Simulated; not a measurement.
# Cs2Y2Cd2Se6S, r2SCAN: a self-consistent calculation at fixed positions

Program: an electronic-structure code (development build), plane waves with its own PAW datasets. The cell is a crystal's, with a point defect. It was generated, and needn't be a real material.

## Input

Lengths are in Å, energies in eV and positions fractional. Keys for the starting density, mixing and convergence are left out.

```yaml
crystal:
  lattice:
    - [4.291497, -0.010631, -0.044444]
    - [2.165587, -7.846055, -0.031704]
    - [0.116011, -0.013264, -11.08212]
  atoms:
    - { symbol: Cs, position: [0.748936, 0.51159, 0.749481] }
    - { symbol: Cs, position: [0.256694, 0.483314, 0.24913] }
    - { symbol: "Y", position: [0.989627, 0.005084, 0.99966] }
    - { symbol: "Y", position: [0.005327, 0.998475, 0.497545] }
    - { symbol: Cd, position: [0.45695, 0.080924, 0.753683] }
    - { symbol: Cd, position: [0.543878, 0.900327, 0.251384] }
    - { symbol: Se, position: [0.36877, 0.242843, 0.956231] }
    - { symbol: Se, position: [0.607237, 0.763039, 0.453498] }
    - { symbol: Se, position: [0.615329, 0.758928, 0.043562] }
    - { symbol: Se, position: [0.373826, 0.238348, 0.543598] }
    - { symbol: Se, position: [0.052502, 0.882539, 0.751705] }
    - { symbol: Se, position: [0.938002, 0.119245, 0.251224] }
    - { symbol: S, position: [0.234555, 0.63724, 0.539485] }
kpoints:
  mp_grid: { grid: [4, 3, 2], shift: [0.0, 0.5, 0.5] }
magnetization:
  spin_polarized: false
scf:
  occupations: { method: fermi_dirac }
  lower_state_search: "off"
hamiltonian:
  pseudopotentials: { kind: paw }
  xc: r2scan
basis:
  ecutwfc: 500
```

## Result

- Free energy: -69419.0812 eV per cell, -5339.9293 eV per atom (its zero depends on the PAW datasets)
- Energy extrapolated to zero smearing: -69419.0657 eV per cell
- Valence electrons: 182
- k-points at the start of the run: 12
- Spin: not polarised

Electrons near each atom are the smooth valence density's integral over a sphere (radii in Å: Cs 1.40, Y 1.40, Cd 1.40, Se 1.40, S 1.32). The spheres may overlap, only waves up to 11 Å⁻¹ are summed, and the values aren't ionic charges.

| Atom | Electrons |
|---|---|
| Cs 1 | 6.72 |
| Cs 2 | 6.71 |
| Y 3 | 8.72 |
| Y 4 | 8.80 |
| Cd 5 | 18.84 |
| Cd 6 | 18.87 |
| Se 7 | 15.13 |
| Se 8 | 15.24 |
| Se 9 | 15.11 |
| Se 10 | 15.10 |
| Se 11 | 15.17 |
| Se 12 | 15.12 |
| S 13 | 5.31 |

Long-wave Fourier components of the smooth valence density, as its integral over the cell times exp(-iG·r), in electrons:

| h k l | d, Å | Re | Im |
|---|---|---|---|
| 0 0 1 | 11.080 | -5.01 | 1.06 |
| 0 1 0 | 7.841 | 58.1 | 5.21 |
| 0 1 1 | 6.407 | 16.1 | -3.77 |
| 0 1 -1 | 6.393 | -10.8 | -4.22 |
| 0 0 2 | 5.540 | -6.56 | -0.03 |
| 0 1 2 | 4.530 | -20.1 | 3.80 |
| 0 1 -2 | 4.520 | -22.9 | -2.01 |
| 1 1 0 | 4.144 | -28.1 | -0.01 |
| 1 0 0 | 4.133 | -30.0 | -5.13 |
| 0 2 0 | 3.920 | -13.2 | -1.75 |
| 1 1 1 | 3.908 | -22.7 | -2.40 |
| 1 0 1 | 3.898 | 18.6 | 5.45 |
| 1 1 -1 | 3.855 | 16.5 | -1.39 |
| 1 0 -1 | 3.848 | -18.6 | 3.23 |

This state isn't known to be the ground state.
